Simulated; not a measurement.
# Cd2Cl2O2H2, PBE: a self-consistent calculation at fixed positions

Program: an electronic-structure code (development build), plane waves with its own PAW datasets. The cell is strained, with displaced atoms. It was generated, and needn't be a real material.

## Input

Lengths are in Å, energies in eV and positions fractional. Keys for the starting density, mixing and convergence are left out.

```yaml
crystal:
  lattice:
    - [1.796099, 3.21006, 0.111225]
    - [-1.769131, 3.19449, 0.087313]
    - [0.067099, 0.321642, 10.092577]
  atoms:
    - { symbol: Cd, position: [0.349386, 0.29876, 0.002593] }
    - { symbol: Cd, position: [0.681414, 0.618147, 0.500965] }
    - { symbol: Cl, position: [0.354118, 0.323524, 0.342582] }
    - { symbol: Cl, position: [0.7209, 0.654584, 0.845749] }
    - { symbol: O, position: [0.025401, 0.979787, 0.105734] }
    - { symbol: O, position: [0.996302, 0.003765, 0.597466] }
    - { symbol: H, position: [0.965481, 0.018294, 0.013942] }
    - { symbol: H, position: [0.02315, 0.01754, 0.476628] }
kpoints:
  mp_grid: { grid: [6, 6, 2], shift: [0.0, 0.5, 0.5] }
magnetization:
  spin_polarized: false
scf:
  occupations: { method: fermi_dirac }
  lower_state_search: "off"
hamiltonian:
  pseudopotentials: { kind: paw }
  xc: pbe
basis:
  ecutwfc: 420
```

## Result

- Free energy: -19834.3575 eV per cell, -2479.2947 eV per atom (its zero depends on the PAW datasets)
- Energy extrapolated to zero smearing: -19834.3575 eV per cell
- Valence electrons: 68
- k-points at the start of the run: 36
- Spin: not polarised

Electrons near each atom are the smooth valence density's integral over a sphere (radii in Å: Cd 1.40, Cl 1.28, O 0.95, H 0.66). The spheres may overlap, only waves up to 11 Å⁻¹ are summed, and the values aren't ionic charges.

| Atom | Electrons |
|---|---|
| Cd 1 | 18.74 |
| Cd 2 | 18.82 |
| Cl 3 | 6.23 |
| Cl 4 | 6.23 |
| O 5 | 5.78 |
| O 6 | 5.59 |
| H 7 | 1.17 |
| H 8 | 0.70 |

Long-wave Fourier components of the smooth valence density, as its integral over the cell times exp(-iG·r), in electrons:

| h k l | d, Å | Re | Im |
|---|---|---|---|
| 0 0 1 | 10.077 | -0.08 | -0.74 |
| 0 0 2 | 5.039 | 34.4 | -0.99 |
| 0 0 3 | 3.359 | -0.66 | -0.37 |
| 1 1 0 | 3.197 | -6.61 | -1.60 |
| 1 0 0 | 3.124 | -6.55 | 1.45 |
| 1 1 1 | 3.104 | 0.35 | 19.8 |
| 0 1 0 | 3.103 | -7.77 | -3.73 |
| 1 0 1 | 3.020 | -7.50 | -19.1 |
| 1 1 -1 | 2.994 | -9.31 | 21.4 |
| 0 1 1 | 2.982 | 0.64 | -18.5 |
| 0 1 -1 | 2.950 | 10.1 | -17.2 |
| 1 0 -1 | 2.949 | 4.14 | -20.9 |
| 1 1 2 | 2.780 | -7.20 | -13.5 |
| 1 0 2 | 2.707 | -9.58 | -8.73 |

This state isn't known to be the ground state.
